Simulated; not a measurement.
# N6Mg6B2, r2SCAN: a self-consistent calculation at fixed positions

Program: an electronic-structure code (development build), plane waves with its own PAW datasets. The cell is strained, with displaced atoms. It was generated, and needn't be a real material.

## Input

Lengths are in Å, energies in eV and positions fractional. Keys for the starting density, mixing and convergence are left out.

```yaml
crystal:
  lattice:
    - [1.690816, 3.043417, -0.009981]
    - [-1.737754, 3.070522, -0.011395]
    - [0.006396, -0.055831, 15.757695]
  atoms:
    - { symbol: "N", position: [0.300654, 0.333081, 0.248607] }
    - { symbol: "N", position: [0.647971, 0.649438, 0.747718] }
    - { symbol: "N", position: [0.955969, 0.027256, 0.082773] }
    - { symbol: "N", position: [0.008427, 0.03292, 0.585503] }
    - { symbol: "N", position: [0.991711, 0.010887, 0.417003] }
    - { symbol: "N", position: [0.986511, 0.988332, 0.916565] }
    - { symbol: Mg, position: [0.337477, 0.30619, 0.124079] }
    - { symbol: Mg, position: [0.664847, 0.683923, 0.629307] }
    - { symbol: Mg, position: [0.373966, 0.330421, 0.376184] }
    - { symbol: Mg, position: [0.693901, 0.664434, 0.879337] }
    - { symbol: Mg, position: [0.986486, 0.043711, 0.257072] }
    - { symbol: Mg, position: [0.023956, 0.98901, 0.740263] }
    - { symbol: B, position: [0.999246, 0.978778, 0.001526] }
    - { symbol: B, position: [0.983946, 0.980515, 0.49999] }
kpoints:
  mp_grid: { grid: [6, 6, 2], shift: [0.0, 0.0, 0.0] }
magnetization:
  spin_polarized: false
scf:
  occupations: { method: cold, width: 0.0563 }
  lower_state_search: "off"
hamiltonian:
  pseudopotentials: { kind: paw }
  xc: r2scan
basis:
  ecutwfc: 500
```

## Result

- Free energy: -14193.3024 eV per cell, -1013.8073 eV per atom (its zero depends on the PAW datasets)
- Energy extrapolated to zero smearing: -14193.3024 eV per cell
- Valence electrons: 96
- k-points at the start of the run: 40
- Spin: not polarised

Electrons near each atom are the smooth valence density's integral over a sphere (radii in Å: N 1.02, Mg 1.40, B 1.15). The spheres may overlap, only waves up to 11 Å⁻¹ are summed, and the values aren't ionic charges.

| Atom | Electrons |
|---|---|
| N 1 | 5.06 |
| N 2 | 5.09 |
| N 3 | 5.30 |
| N 4 | 5.19 |
| N 5 | 5.28 |
| N 6 | 5.24 |
| Mg 7 | 9.67 |
| Mg 8 | 9.85 |
| Mg 9 | 9.67 |
| Mg 10 | 9.54 |
| Mg 11 | 9.81 |
| Mg 12 | 9.86 |
| B 13 | 4.60 |
| B 14 | 4.38 |

Long-wave Fourier components of the smooth valence density, as the integral over the cell of the density times exp(-iG·r), in electrons:

| h k l | d, Å | Re | Im |
|---|---|---|---|
| 0 0 1 | 15.757 | -0.64 | 0.15 |
| 0 0 2 | 7.879 | -13.4 | -0.66 |
| 0 0 3 | 5.253 | 3.97 | -0.25 |
| 0 0 4 | 3.939 | -12.3 | 2.73 |
| 0 0 5 | 3.151 | -5.21 | -0.79 |
| 1 1 0 | 3.057 | 12.3 | -1.20 |
| 0 1 0 | 3.010 | 14.2 | -2.98 |
| 1 1 -1 | 3.005 | -25.3 | 0.94 |
| 1 1 1 | 2.997 | 19.9 | 0.73 |
| 1 0 0 | 2.970 | 12.5 | 2.11 |
| 0 1 -1 | 2.959 | 26.0 | 0.72 |
| 0 1 1 | 2.954 | -27.1 | -0.36 |
| 1 0 -1 | 2.921 | 21.6 | 0.14 |
| 1 0 1 | 2.918 | -19.9 | 1.65 |

This state isn't known to be the ground state.
